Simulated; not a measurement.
# Ru2, r2SCAN +U with spin-orbit coupling: a self-consistent calculation at fixed positions

Program: an electronic-structure code (development build), plane waves with its own PAW datasets. The cell is strained, with displaced atoms. It was generated, and needn't be a real material.

## Input

Lengths are in Å, energies in eV and positions fractional. Keys for the starting density, mixing and convergence are left out.

```yaml
crystal:
  lattice:
    - [-1.812135, 3.920786, 1.926156]
    - [1.876507, 0.042882, 1.904762]
    - [1.885833, 1.980464, 0.033556]
  atoms:
    - { symbol: Ru, position: [0.986076, 0.981248, 0.116009], spin: 2, spin_axis: [-0.38317, 0.82904, 0.40728] }
    - { symbol: Ru, position: [0.436424, 0.35535, 0.074698], spin: 2, spin_axis: [-0.38317, 0.82904, 0.40728] }
kpoints:
  mp_grid: { grid: [4, 8, 8], shift: [0.0, 0.0, 0.0] }
magnetization:
  noncollinear: true
  spin_orbit: true
scf:
  occupations: { method: fermi_dirac, width: 0.0339 }
hamiltonian:
  pseudopotentials: { kind: paw_fr }
  xc: r2scan
  hubbard:
    projectors: all-electron-ortho-atomic
    sites: [{ species: Ru, l: d, u_eff: 2.74 }]
basis:
  ecutwfc: 500
```

## Result

- Free energy: -11762.3229 eV per cell, -5881.1614 eV per atom (its zero depends on the PAW datasets)
- Energy extrapolated to zero smearing: -11762.3200 eV per cell
- Valence electrons: 32
- k-points at the start of the run: 132
- Spin: spinor wavefunctions
- Total spin moment of the cell: about (-0.4, 0.9, 0.4) μB

Electrons near each atom are the smooth valence density's integral over a sphere (radii in Å: Ru 1.40). The spheres may overlap, only waves up to 11 Å⁻¹ are summed, and the values aren't ionic charges. The spin moments are the program's own, under a smooth weight round each atom that overlaps its neighbours', so an atom can show some of a neighbour's spin and they needn't add up to the total.

| Atom | Electrons | Spin moment (x, y, z), μB |
|---|---|---|
| Ru 1 | 15.51 | -0.18, 0.39, 0.19 |
| Ru 2 | 15.51 | -0.18, 0.39, 0.19 |

Eigenvalues of the Hubbard occupation matrices (spin and orbital together):

- Ru 1 4d: 0.54 0.59 0.68 0.71 0.72 0.73 0.74 0.75 0.87 0.90
- Ru 2 4d: 0.54 0.59 0.68 0.71 0.72 0.73 0.74 0.75 0.87 0.90

Long-wave Fourier components of the smooth valence density, as its integral over the cell times exp(-iG·r), in electrons:

| h k l | d, Å | Re | Im |
|---|---|---|---|
| 1 0 0 | 4.381 | 0.94 | -3.77 |
| 1 0 1 | 2.341 | -1.44 | -3.88 |
| 0 1 1 | 2.287 | -0.61 | -7.07 |
| 0 1 0 | 2.276 | 2.68 | -4.75 |
| 1 1 1 | 2.241 | 10.5 | 1.67 |
| 2 0 0 | 2.191 | 11.2 | 5.92 |
| 0 0 1 | 2.189 | 10.9 | -7.41 |
| 1 -1 0 | 2.176 | 12.3 | -3.41 |
| 2 0 1 | 1.959 | 9.94 | -1.12 |
| 1 1 0 | 1.893 | 6.45 | 6.09 |
| 1 -1 -1 | 1.865 | 8.98 | 3.07 |
| 2 1 1 | 1.793 | 2.72 | -6.42 |
| 2 -1 0 | 1.732 | 0.02 | 0.65 |
| 1 0 -1 | 1.718 | 0.21 | -0.19 |

This state isn't known to be the ground state.
